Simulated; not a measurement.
# B2H, a composed functional: a self-consistent calculation at fixed positions

Program: an electronic-structure code (development build), plane waves with its own PAW datasets. The cell is a known structure type with other elements put in, then strained and with its atoms displaced. It was generated, and needn't be a real material.

## Input

Lengths are in Å, energies in eV and positions fractional. Keys for the starting density, mixing and convergence are left out.

```yaml
crystal:
  lattice:
    - [-0.000172, 2.355261, -0.000501]
    - [2.356537, -0.000172, 0.000139]
    - [1.178014, 1.178155, -2.868141]
  atoms:
    - { symbol: B, position: [0.392235, 0.290994, 0.31804] }
    - { symbol: B, position: [0.606575, 0.722239, 0.670395] }
    - { symbol: H, position: [0.961399, 0.959353, 0.046038] }
kpoints:
  mp_grid: { grid: [8, 8, 6], shift: [0.0, 0.5, 0.5] }
magnetization:
  spin_polarized: false
scf:
  occupations: { method: fermi_dirac }
  lower_state_search: "off"
hamiltonian:
  pseudopotentials: { kind: paw }
  xc:
    exchange: { pbe: { weight: 1.0, kappa: 1.057, mu: 0.1666 } }
    correlation: pbe
basis:
  ecutwfc: 420
```

## Result

- Free energy: -320.6444 eV per cell, -106.8815 eV per atom (its zero depends on the PAW datasets)
- Energy extrapolated to zero smearing: -320.6335 eV per cell
- Valence electrons: 7
- k-points at the start of the run: 192
- Spin: not polarised

Electrons near each atom are the smooth valence density's integral over a sphere (radii in Å: B 1.15, H 0.66). The spheres may overlap, only waves up to 11 Å⁻¹ are summed, and the values aren't ionic charges.

| Atom | Electrons |
|---|---|
| B 1 | 3.17 |
| B 2 | 3.13 |
| H 3 | 0.61 |

Long-wave Fourier components of the smooth valence density, as its integral over the cell times exp(-iG·r), in electrons:

| h k l | d, Å | Re | Im |
|---|---|---|---|
| 0 0 1 | 2.868 | -0.54 | -0.21 |
| 0 1 0 | 2.180 | 0.19 | 0.11 |
| 0 1 1 | 2.180 | -0.67 | -0.01 |
| 1 0 1 | 2.179 | 0.21 | -0.02 |
| 1 0 0 | 2.178 | -0.69 | 0.10 |
| 1 -1 0 | 1.666 | 0.49 | 0.00 |
| 1 1 1 | 1.666 | 0.67 | 0.06 |
| 0 1 -1 | 1.485 | 0.09 | 0.12 |
| 1 0 2 | 1.485 | 0.11 | -0.08 |
| 0 1 2 | 1.485 | 0.25 | -0.08 |
| 1 0 -1 | 1.484 | 0.23 | 0.11 |
| 1 -1 1 | 1.441 | 0.29 | -0.05 |
| 1 1 2 | 1.441 | 0.21 | -0.02 |
| 1 -1 -1 | 1.440 | 0.26 | 0.07 |

This state isn't known to be the ground state.
